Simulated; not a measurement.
# BaTl2Mg2, r2SCAN: a self-consistent calculation at fixed positions

Program: an electronic-structure code (development build), plane waves with its own PAW datasets. The cell is a known structure type with other elements put in, at an estimated volume. It was generated, and needn't be a real material.

## Input

Lengths are in Å, energies in eV and positions fractional. Keys for the starting density, mixing and convergence are left out.

```yaml
crystal:
  lattice:
    - [4.44856, 0.0, 0.0]
    - [-2.22428, 3.852568, 0.0]
    - [0.0, 0.0, 7.296612]
  atoms:
    - { symbol: Ba, position: [0.0, 0.0, 0.0] }
    - { symbol: Tl, position: [0.3333, 0.6667, 0.6225] }
    - { symbol: Tl, position: [0.6667, 0.3333, 0.3775] }
    - { symbol: Mg, position: [0.3333, 0.6667, 0.2529] }
    - { symbol: Mg, position: [0.6667, 0.3333, 0.7471] }
kpoints:
  mp_grid: { grid: [5, 5, 3], shift: [0.0, 0.0, 0.0] }
magnetization:
  spin_polarized: false
scf:
  occupations: { method: cold, width: 0.1036 }
  lower_state_search: "off"
hamiltonian:
  pseudopotentials: { kind: paw }
  xc: r2scan
basis:
  ecutwfc: 500
```

## Result

- Free energy: -32732.4784 eV per cell, -6546.4957 eV per atom (its zero depends on the PAW datasets)
- Energy extrapolated to zero smearing: -32732.4784 eV per cell
- Valence electrons: 56
- k-points at the start of the run: 24
- Spin: not polarised

Electrons near each atom are the smooth valence density's integral over a sphere (radii in Å: Ba 1.40, Tl 1.40, Mg 1.40). The spheres may overlap, only waves up to 11 Å⁻¹ are summed, and the values aren't ionic charges.

| Atom | Electrons |
|---|---|
| Ba 1 | 7.51 |
| Tl 2 | 11.53 |
| Tl 3 | 11.53 |
| Mg 4 | 9.21 |
| Mg 5 | 9.21 |

Long-wave Fourier components of the smooth valence density, as its integral over the cell times exp(-iG·r), in electrons:

| h k l | d, Å | Re | Im |
|---|---|---|---|
| 0 0 1 | 7.297 | -8.82 | 0.00 |
| 1 0 0 | 3.853 | -11.7 | 0.00 |
| 0 1 0 | 3.853 | -11.7 | 0.00 |
| 1 -1 0 | 3.853 | -11.7 | 0.00 |
| 0 0 2 | 3.648 | -10.1 | 0.00 |
| 1 0 1 | 3.407 | 6.45 | 0.00 |
| 1 0 -1 | 3.407 | 13.4 | 0.00 |
| 0 1 1 | 3.407 | 13.4 | 0.00 |
| 0 1 -1 | 3.407 | 6.45 | 0.00 |
| 1 -1 1 | 3.407 | 13.4 | 0.00 |
| 1 -1 -1 | 3.407 | 6.46 | 0.00 |
| 0 1 2 | 2.649 | 19.0 | 0.00 |
| 0 1 -2 | 2.649 | -0.61 | 0.00 |
| 1 0 2 | 2.649 | -0.61 | 0.00 |

This state isn't known to be the ground state.
